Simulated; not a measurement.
# GaMnO3, B3LYP: a self-consistent calculation at fixed positions

Program: an electronic-structure code (development build), plane waves with its own PAW datasets. The cell is a known structure type with other elements put in, at an estimated volume. It was generated, and needn't be a real material.

## Input

Lengths are in Å, energies in eV and positions fractional. Keys for the starting density, mixing and convergence are left out.

```yaml
crystal:
  lattice:
    - [3.589742, 0.0, 0.0]
    - [0.0, 3.589742, 0.0]
    - [0.0, 0.0, 3.589742]
  atoms:
    - { symbol: Ga, position: [0.0, 0.0, 0.0] }
    - { symbol: Mn, position: [0.5, 0.5, 0.5], spin: 4.5 }
    - { symbol: O, position: [0.5, 0.0, 0.5] }
    - { symbol: O, position: [0.0, 0.5, 0.5] }
    - { symbol: O, position: [0.5, 0.5, 0.0] }
kpoints:
  mp_grid: { grid: [5, 5, 5], shift: [0, 0, 0] }
magnetization:
  spin_polarized: true
scf:
  occupations: { method: fermi_dirac }
hamiltonian:
  pseudopotentials: { kind: paw }
  xc: b3lyp
basis:
  ecutwfc: 420
```

## Result

- Free energy: -9401.7016 eV per cell, -1880.3403 eV per atom (its zero depends on the PAW datasets)
- Energy extrapolated to zero smearing: -9401.6966 eV per cell
- Valence electrons: 46
- k-points at the start of the run: 10
- Spin: collinear
- Total spin moment of the cell: about 2.5 μB

Electrons near each atom are the smooth valence density's integral over a sphere (radii in Å: Ga 1.40, Mn 1.40, O 0.95). The spheres may overlap, only waves up to 11 Å⁻¹ are summed, and the values aren't ionic charges. The spin moments are the program's own, from other spheres that don't overlap.

| Atom | Electrons | Spin moment, μB |
|---|---|---|
| Ga 1 | 11.52 | -0.18 |
| Mn 2 | 17.22 | 2.26 |
| O 3 | 5.84 | 0.03 |
| O 4 | 5.84 | 0.03 |
| O 5 | 5.84 | 0.03 |

Long-wave Fourier components of the smooth valence density, as its integral over the cell times exp(-iG·r), in electrons:

| h k l | d, Å | Re | Im |
|---|---|---|---|
| 0 0 1 | 3.590 | -6.33 | 0.00 |
| 0 1 0 | 3.590 | -6.33 | 0.00 |
| 1 0 0 | 3.590 | -6.33 | 0.00 |
| 0 1 1 | 2.538 | 13.3 | 0.00 |
| 0 1 -1 | 2.538 | 13.3 | 0.00 |
| 1 0 1 | 2.538 | 13.3 | 0.00 |
| 1 0 -1 | 2.538 | 13.3 | 0.00 |
| 1 1 0 | 2.538 | 13.3 | 0.00 |
| 1 -1 0 | 2.538 | 13.3 | 0.00 |
| 1 1 1 | 2.072 | 9.13 | 0.00 |
| 1 1 -1 | 2.072 | 9.13 | 0.00 |
| 1 -1 1 | 2.072 | 9.13 | 0.00 |
| 1 -1 -1 | 2.072 | 9.13 | 0.00 |
| 0 0 2 | 1.795 | 20.8 | 0.00 |

This state isn't known to be the ground state.
